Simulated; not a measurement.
# MgAgSb, PBE: a self-consistent calculation at fixed positions

Program: an electronic-structure code (development build), plane waves with its own PAW datasets. The cell is a crystal's, with a point defect. It was generated, and needn't be a real material.

## Input

Lengths are in Å, energies in eV and positions fractional. Keys for the starting density, mixing and convergence are left out.

```yaml
crystal:
  lattice:
    - [-0.056972, 3.332469, 3.378033]
    - [3.328954, -0.030652, 3.351713]
    - [3.316465, 3.29366, -0.018163]
  atoms:
    - { symbol: Mg, position: [0.290579, 0.234433, 0.206828] }
    - { symbol: Ag, position: [0.411753, 0.500139, 0.621306] }
    - { symbol: Sb, position: [0.091327, 0.975107, 0.993504] }
kpoints:
  mp_grid: { grid: [5, 5, 5], shift: [0.5, 0.5, 0.5] }
magnetization:
  spin_polarized: false
scf:
  occupations: { method: fermi_dirac }
  lower_state_search: "off"
hamiltonian:
  pseudopotentials: { kind: paw }
  xc: pbe
basis:
  ecutwfc: 420
```

## Result

- Free energy: -15998.3468 eV per cell, -5332.7823 eV per atom (its zero depends on the PAW datasets)
- Energy extrapolated to zero smearing: -15998.3371 eV per cell
- Valence electrons: 44
- k-points at the start of the run: 63
- Spin: not polarised

Electrons near each atom are the smooth valence density's integral over a sphere (radii in Å: Mg 1.40, Ag 1.40, Sb 1.40). The spheres may overlap, only waves up to 11 Å⁻¹ are summed, and the values aren't ionic charges.

| Atom | Electrons |
|---|---|
| Mg 1 | 9.23 |
| Ag 2 | 18.07 |
| Sb 3 | 13.18 |

Long-wave Fourier components of the smooth valence density, as the integral over the cell of the density times exp(-iG·r), in electrons:

| h k l | d, Å | Re | Im |
|---|---|---|---|
| 1 0 0 | 3.916 | -5.51 | -21.2 |
| 0 1 0 | 3.876 | -3.34 | -6.10 |
| 0 0 1 | 3.856 | 2.22 | 3.10 |
| 1 1 1 | 3.829 | -5.31 | 6.84 |
| 1 1 0 | 3.374 | 13.1 | 4.45 |
| 0 1 1 | 3.350 | 12.4 | -10.3 |
| 1 0 1 | 3.328 | 14.1 | -7.85 |
| 1 0 -1 | 2.393 | 13.9 | 2.73 |
| 1 -1 0 | 2.386 | 20.1 | -1.48 |
| 2 1 1 | 2.372 | 20.1 | -3.12 |
| 0 1 -1 | 2.367 | 20.5 | 6.79 |
| 1 2 1 | 2.362 | 23.0 | -2.33 |
| 1 1 2 | 2.337 | 18.0 | -8.26 |
| 2 1 0 | 2.043 | 1.78 | -7.39 |

This state isn't known to be the ground state.
